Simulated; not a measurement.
# OSi, PBE0: a self-consistent calculation at fixed positions

Program: an electronic-structure code (development build), plane waves with its own PAW datasets. The system is an isolated atom, molecule or cluster in a periodic box.

## Input

Lengths are in Å, energies in eV and positions fractional. Keys for the starting density, mixing and convergence are left out.

```yaml
crystal:
  lattice:
    - [9.402706, 0.0, 0.0]
    - [0.0, 9.402706, 0.0]
    - [0.0, 0.0, 9.402706]
  atoms:
    - { symbol: O, position: [0.5, 0.5, 0.420966941], spin: 0.5 }
    - { symbol: Si, position: [0.5, 0.5, 0.579033059], spin: 0.5 }
kpoints:
  mp_grid: { grid: [1, 1, 1], shift: [0, 0, 0] }
magnetization:
  spin_polarized: true
scf:
  occupations: { method: fermi_dirac, width: 0.0335 }
hamiltonian:
  pseudopotentials: { kind: paw }
  xc: pbe0
basis:
  ecutwfc: 420
total_charge: 1
```

## Result

- Free energy: -1192.9263 eV per cell, -596.4632 eV per atom (its zero depends on the PAW datasets)
- Valence electrons: 9
- k-points at the start of the run: 1
- Spin: collinear
- Total spin moment of the cell: about 1.0 μB

Electrons near each atom are the smooth valence density's integral over a sphere (radii in Å: O 0.95, Si 1.40). The spheres may overlap, only waves up to 11 Å⁻¹ are summed, and the values aren't ionic charges. The spin moments are the program's own, from other spheres that don't overlap.

| Atom | Electrons | Spin moment, μB |
|---|---|---|
| O 1 | 5.60 | 0.38 |
| Si 2 | 4.05 | 0.06 |

Long-wave Fourier components of the smooth valence density, as its integral over the cell times exp(-iG·r), in electrons:

| h k l | d, Å | Re | Im |
|---|---|---|---|
| 0 0 1 | 9.403 | -7.51 | -1.73 |
| 0 1 0 | 9.403 | -8.49 | 0.00 |
| 1 0 0 | 9.403 | -8.49 | 0.00 |
| 0 1 1 | 6.649 | 7.10 | 1.72 |
| 0 1 -1 | 6.649 | 7.10 | -1.72 |
| 1 0 1 | 6.649 | 7.10 | 1.72 |
| 1 0 -1 | 6.649 | 7.10 | -1.72 |
| 1 1 0 | 6.649 | 8.02 | 0.00 |
| 1 -1 0 | 6.649 | 8.02 | 0.00 |
| 1 1 1 | 5.429 | -6.71 | -1.72 |
| 1 1 -1 | 5.429 | -6.71 | 1.72 |
| 1 -1 1 | 5.429 | -6.71 | -1.72 |
| 1 -1 -1 | 5.429 | -6.71 | 1.72 |
| 0 0 2 | 4.701 | 4.10 | 3.17 |

This state isn't known to be the ground state.
